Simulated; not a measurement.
# HfGe6Fe6, PBE: a self-consistent calculation at fixed positions

Program: an electronic-structure code (development build), plane waves with its own PAW datasets. The cell is strained, with displaced atoms. It was generated, and needn't be a real material.

## Input

Lengths are in Å, energies in eV and positions fractional. Keys for the starting density, mixing and convergence are left out.

```yaml
crystal:
  lattice:
    - [2.492862, 4.500583, 0.022584]
    - [-2.468826, 4.486706, 0.066268]
    - [-0.070003, 0.082204, 8.345877]
  atoms:
    - { symbol: Hf, position: [0.946595, 0.010764, 0.978184] }
    - { symbol: Ge, position: [0.350693, 0.351283, 0.509303] }
    - { symbol: Ge, position: [0.670032, 0.59718, 0.509861] }
    - { symbol: Ge, position: [0.32961, 0.313225, 0.975782] }
    - { symbol: Ge, position: [0.641855, 0.629793, 0.009184] }
    - { symbol: Ge, position: [0.02079, 0.961707, 0.35529] }
    - { symbol: Ge, position: [0.982948, 0.062321, 0.657744] }
    - { symbol: Fe, position: [0.573038, 0.406567, 0.275235] }
    - { symbol: Fe, position: [0.539515, 0.031139, 0.259568] }
    - { symbol: Fe, position: [0.025283, 0.435774, 0.188908] }
    - { symbol: Fe, position: [0.996812, 0.467257, 0.763607] }
    - { symbol: Fe, position: [0.523132, 0.970455, 0.771239] }
    - { symbol: Fe, position: [0.500492, 0.594496, 0.735664] }
kpoints:
  mp_grid: { grid: [4, 4, 2], shift: [0.5, 0.0, 0.0] }
magnetization:
  spin_polarized: false
scf:
  occupations: { method: fermi_dirac }
  lower_state_search: "off"
hamiltonian:
  pseudopotentials: { kind: paw }
  xc: pbe
basis:
  ecutwfc: 420
```

## Result

- Free energy: -68371.1242 eV per cell, -5259.3172 eV per atom (its zero depends on the PAW datasets)
- Energy extrapolated to zero smearing: -68370.8653 eV per cell
- Valence electrons: 206
- k-points at the start of the run: 16
- Spin: not polarised

Electrons near each atom are the smooth valence density's integral over a sphere (radii in Å: Hf 1.40, Ge 1.40, Fe 1.40). The spheres may overlap, only waves up to 11 Å⁻¹ are summed, and the values aren't ionic charges.

| Atom | Electrons |
|---|---|
| Hf 1 | 23.97 |
| Ge 2 | 13.07 |
| Ge 3 | 13.48 |
| Ge 4 | 13.51 |
| Ge 5 | 13.39 |
| Ge 6 | 13.07 |
| Ge 7 | 13.27 |
| Fe 8 | 16.40 |
| Fe 9 | 16.14 |
| Fe 10 | 16.00 |
| Fe 11 | 16.25 |
| Fe 12 | 16.40 |
| Fe 13 | 16.74 |

Long-wave Fourier components of the smooth valence density, as its integral over the cell times exp(-iG·r), in electrons:

| h k l | d, Å | Re | Im |
|---|---|---|---|
| 0 0 1 | 8.344 | 13.1 | 7.88 |
| 1 1 0 | 4.493 | 1.94 | -6.23 |
| 1 0 0 | 4.354 | -7.60 | 15.8 |
| 0 1 0 | 4.333 | -7.38 | -16.1 |
| 0 0 2 | 4.172 | -17.6 | 5.45 |
| 1 1 1 | 3.989 | 8.99 | 0.37 |
| 1 1 -1 | 3.924 | -23.1 | 5.35 |
| 0 1 1 | 3.885 | -4.05 | -1.44 |
| 1 0 -1 | 3.869 | 10.0 | 1.94 |
| 1 0 1 | 3.851 | 17.3 | 4.87 |
| 0 1 -1 | 3.807 | 22.8 | -1.39 |
| 1 1 2 | 3.088 | 7.56 | 15.5 |
| 0 1 2 | 3.043 | 0.28 | 17.1 |
| 1 1 -2 | 3.027 | 31.4 | 0.07 |

This state isn't known to be the ground state.
